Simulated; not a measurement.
# Ge2Zr2F12, PBE: a self-consistent calculation at fixed positions

Program: an electronic-structure code (development build), plane waves with its own PAW datasets. The cell is a known structure type with other elements put in, then strained and with its atoms displaced. It was generated, and needn't be a real material.

## Input

Lengths are in Å, energies in eV and positions fractional. Keys for the starting density, mixing and convergence are left out.

```yaml
crystal:
  lattice:
    - [6.555865, -0.000832, -0.000903]
    - [-0.00066, 5.206081, 0.000798]
    - [-2.84743, 0.00133, 6.321476]
  atoms:
    - { symbol: Ge, position: [0.774344, 0.012229, 0.250927] }
    - { symbol: Ge, position: [0.259725, 0.979327, 0.771915] }
    - { symbol: Zr, position: [0.745877, 0.477037, 0.763471] }
    - { symbol: Zr, position: [0.218486, 0.508447, 0.252191] }
    - { symbol: F, position: [0.621193, 0.218058, 0.931749] }
    - { symbol: F, position: [0.848499, 0.172641, 0.616774] }
    - { symbol: F, position: [0.319324, 0.797949, 0.06723] }
    - { symbol: F, position: [0.173344, 0.822562, 0.398689] }
    - { symbol: F, position: [0.867593, 0.671236, 0.987846] }
    - { symbol: F, position: [0.583818, 0.659258, 0.468044] }
    - { symbol: F, position: [0.102831, 0.332596, 0.005936] }
    - { symbol: F, position: [0.386177, 0.307137, 0.485761] }
    - { symbol: F, position: [0.510164, 0.667742, 0.810064] }
    - { symbol: F, position: [0.017817, 0.657653, 0.702666] }
    - { symbol: F, position: [0.502763, 0.308841, 0.233466] }
    - { symbol: F, position: [0.007033, 0.340854, 0.301735] }
kpoints:
  mp_grid: { grid: [3, 4, 3], shift: [0.0, 0.0, 0.0] }
magnetization:
  spin_polarized: false
scf:
  occupations: { method: fermi_dirac }
  lower_state_search: "off"
hamiltonian:
  pseudopotentials: { kind: paw }
  xc: pbe
basis:
  ecutwfc: 420
```

## Result

- Free energy: -26669.1591 eV per cell, -1666.8224 eV per atom (its zero depends on the PAW datasets)
- Energy extrapolated to zero smearing: -26669.1591 eV per cell
- Valence electrons: 136
- k-points at the start of the run: 19
- Spin: not polarised

Electrons near each atom are the smooth valence density's integral over a sphere (radii in Å: Ge 1.40, Zr 1.40, F 0.96). The spheres may overlap, only waves up to 11 Å⁻¹ are summed, and the values aren't ionic charges.

| Atom | Electrons |
|---|---|
| Ge 1 | 12.13 |
| Ge 2 | 12.25 |
| Zr 3 | 10.74 |
| Zr 4 | 11.35 |
| F 5 | 6.70 |
| F 6 | 6.69 |
| F 7 | 6.69 |
| F 8 | 6.73 |
| F 9 | 6.90 |
| F 10 | 6.72 |
| F 11 | 6.86 |
| F 12 | 6.82 |
| F 13 | 6.76 |
| F 14 | 6.69 |
| F 15 | 6.70 |
| F 16 | 6.86 |

Long-wave Fourier components of the smooth valence density, as its integral over the cell times exp(-iG·r), in electrons:

| h k l | d, Å | Re | Im |
|---|---|---|---|
| 0 0 1 | 6.321 | 3.18 | -1.66 |
| 1 0 0 | 5.977 | 0.84 | -2.60 |
| 1 0 -1 | 5.655 | 6.67 | 3.27 |
| 0 1 0 | 5.206 | -9.93 | -1.21 |
| 0 1 1 | 4.019 | -10.0 | 1.90 |
| 0 1 -1 | 4.018 | 8.95 | 1.66 |
| 1 -1 0 | 3.926 | -9.17 | -2.11 |
| 1 1 0 | 3.925 | 8.53 | -0.43 |
| 1 -1 -1 | 3.831 | -39.9 | -0.88 |
| 1 1 -1 | 3.829 | -40.3 | -4.12 |
| 1 0 1 | 3.657 | -3.09 | -0.93 |
| 1 0 -2 | 3.438 | -7.86 | 5.25 |
| 2 0 -1 | 3.270 | -1.60 | -2.02 |
| 0 0 2 | 3.160 | -18.4 | 10.3 |

This state isn't known to be the ground state.
